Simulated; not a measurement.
# W2B2O6, PBE: a self-consistent calculation at fixed positions

Program: an electronic-structure code (development build), plane waves with its own PAW datasets. The cell is a known structure type with other elements put in, then strained and with its atoms displaced. It was generated, and needn't be a real material.

## Input

Lengths are in Å, energies in eV and positions fractional. Keys for the starting density, mixing and convergence are left out.

```yaml
crystal:
  lattice:
    - [2.27794, 3.948271, -0.004597]
    - [-2.275413, 3.946812, -0.001739]
    - [-0.0038, -2.63548, 4.730428]
  atoms:
    - { symbol: W, position: [0.997956, 0.99894, 0.00029] }
    - { symbol: W, position: [0.498802, 0.495566, 0.500429] }
    - { symbol: B, position: [0.252078, 0.25351, 0.752822] }
    - { symbol: B, position: [0.744617, 0.750022, 0.24399] }
    - { symbol: O, position: [0.546886, 0.247747, 0.747338] }
    - { symbol: O, position: [0.95444, 0.549732, 0.7511] }
    - { symbol: O, position: [0.257791, 0.943458, 0.748034] }
    - { symbol: O, position: [0.451349, 0.752281, 0.247697] }
    - { symbol: O, position: [0.047831, 0.448687, 0.248651] }
    - { symbol: O, position: [0.753434, 0.049192, 0.248917] }
kpoints:
  mp_grid: { grid: [5, 5, 4], shift: [0.0, 0.0, 0.0] }
magnetization:
  spin_polarized: false
scf:
  occupations: { method: methfessel_paxton, width: 0.0115 }
  lower_state_search: "off"
hamiltonian:
  pseudopotentials: { kind: paw }
  xc: pbe
basis:
  ecutwfc: 420
```

## Result

- Free energy: -24484.3797 eV per cell, -2448.4380 eV per atom (its zero depends on the PAW datasets)
- Energy extrapolated to zero smearing: -24484.3797 eV per cell
- Valence electrons: 70
- k-points at the start of the run: 51
- Spin: not polarised

Electrons near each atom are the smooth valence density's integral over a sphere (radii in Å: W 1.40, B 1.15, O 0.95). The spheres may overlap, only waves up to 11 Å⁻¹ are summed, and the values aren't ionic charges.

| Atom | Electrons |
|---|---|
| W 1 | 13.39 |
| W 2 | 13.35 |
| B 3 | 5.58 |
| B 4 | 5.56 |
| O 5 | 6.06 |
| O 6 | 6.05 |
| O 7 | 6.01 |
| O 8 | 6.05 |
| O 9 | 6.03 |
| O 10 | 6.04 |

Long-wave Fourier components of the smooth valence density, as its integral over the cell times exp(-iG·r), in electrons:

| h k l | d, Å | Re | Im |
|---|---|---|---|
| 0 0 1 | 4.728 | 0.15 | 0.01 |
| 1 1 -1 | 3.805 | 0.28 | -0.05 |
| 0 1 0 | 3.800 | 0.06 | -0.02 |
| 1 0 0 | 3.799 | -0.20 | -0.07 |
| 1 0 -1 | 3.451 | 10.1 | 0.58 |
| 1 1 0 | 3.447 | 10.1 | 0.46 |
| 0 1 -1 | 3.446 | 10.4 | 0.59 |
| 1 1 -2 | 2.640 | 18.0 | 0.48 |
| 0 1 1 | 2.637 | 17.5 | 0.21 |
| 1 0 1 | 2.635 | 18.1 | -0.10 |
| 0 0 2 | 2.364 | -12.9 | -0.47 |
| 1 0 -2 | 2.305 | 0.12 | -0.11 |
| 0 1 -2 | 2.303 | -0.08 | -0.12 |
| 1 1 1 | 2.302 | -0.40 | -0.25 |

This state isn't known to be the ground state.
